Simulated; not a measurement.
# In4O6, PBE: a self-consistent calculation at fixed positions

Program: an electronic-structure code (development build), plane waves with its own PAW datasets. The cell is strained, with displaced atoms. It was generated, and needn't be a real material.

## Input

Lengths are in Å, energies in eV and positions fractional. Keys for the starting density, mixing and convergence are left out.

```yaml
crystal:
  lattice:
    - [2.822183, 4.655275, 0.060731]
    - [-2.799713, 4.642302, 0.004754]
    - [0.041852, -3.065866, 4.887669]
  atoms:
    - { symbol: In, position: [0.332024, 0.35461, 0.034193] }
    - { symbol: In, position: [0.163517, 0.118783, 0.400905] }
    - { symbol: In, position: [0.655149, 0.6374, 0.921747] }
    - { symbol: In, position: [0.899239, 0.834225, 0.564486] }
    - { symbol: O, position: [0.519965, 0.979611, 0.781511] }
    - { symbol: O, position: [0.209839, 0.482011, 0.718179] }
    - { symbol: O, position: [0.96123, 0.253639, 0.768203] }
    - { symbol: O, position: [0.451336, 0.020927, 0.242009] }
    - { symbol: O, position: [0.724791, 0.456662, 0.242516] }
    - { symbol: O, position: [0.088851, 0.706808, 0.261113] }
kpoints:
  mp_grid: { grid: [4, 4, 4], shift: [0.0, 0.0, 0.5] }
magnetization:
  spin_polarized: false
scf:
  occupations: { method: cold, width: 0.0113 }
  lower_state_search: "off"
hamiltonian:
  pseudopotentials: { kind: paw }
  xc: pbe
basis:
  ecutwfc: 420
```

## Result

- Free energy: -25793.5817 eV per cell, -2579.3582 eV per atom (its zero depends on the PAW datasets)
- Energy extrapolated to zero smearing: -25793.5817 eV per cell
- Valence electrons: 88
- k-points at the start of the run: 32
- Spin: not polarised

Electrons near each atom are the smooth valence density's integral over a sphere (radii in Å: In 1.40, O 0.95). The spheres may overlap, only waves up to 11 Å⁻¹ are summed, and the values aren't ionic charges.

| Atom | Electrons |
|---|---|
| In 1 | 12.18 |
| In 2 | 11.87 |
| In 3 | 11.58 |
| In 4 | 11.53 |
| O 5 | 5.71 |
| O 6 | 5.78 |
| O 7 | 5.72 |
| O 8 | 5.72 |
| O 9 | 5.63 |
| O 10 | 5.74 |

Long-wave Fourier components of the smooth valence density, as its integral over the cell times exp(-iG·r), in electrons:

| h k l | d, Å | Re | Im |
|---|---|---|---|
| 0 0 1 | 4.908 | 2.06 | 0.43 |
| 1 0 0 | 4.614 | 2.38 | -5.40 |
| 0 1 0 | 4.551 | -1.65 | -0.84 |
| 1 1 -1 | 4.415 | -0.83 | 1.25 |
| 0 1 -1 | 4.040 | -14.8 | -1.43 |
| 1 0 -1 | 3.989 | -12.7 | 0.59 |
| 1 1 0 | 3.955 | -16.1 | -1.15 |
| 1 0 1 | 2.960 | -23.4 | 2.84 |
| 0 1 1 | 2.907 | -16.9 | -5.27 |
| 1 1 -2 | 2.867 | -20.8 | 7.50 |
| 1 -1 0 | 2.811 | 13.8 | -4.04 |
| 2 1 -1 | 2.719 | 18.1 | -5.18 |
| 1 2 -1 | 2.709 | 17.6 | -4.93 |
| 0 1 -2 | 2.522 | -2.93 | -1.10 |

This state isn't known to be the ground state.
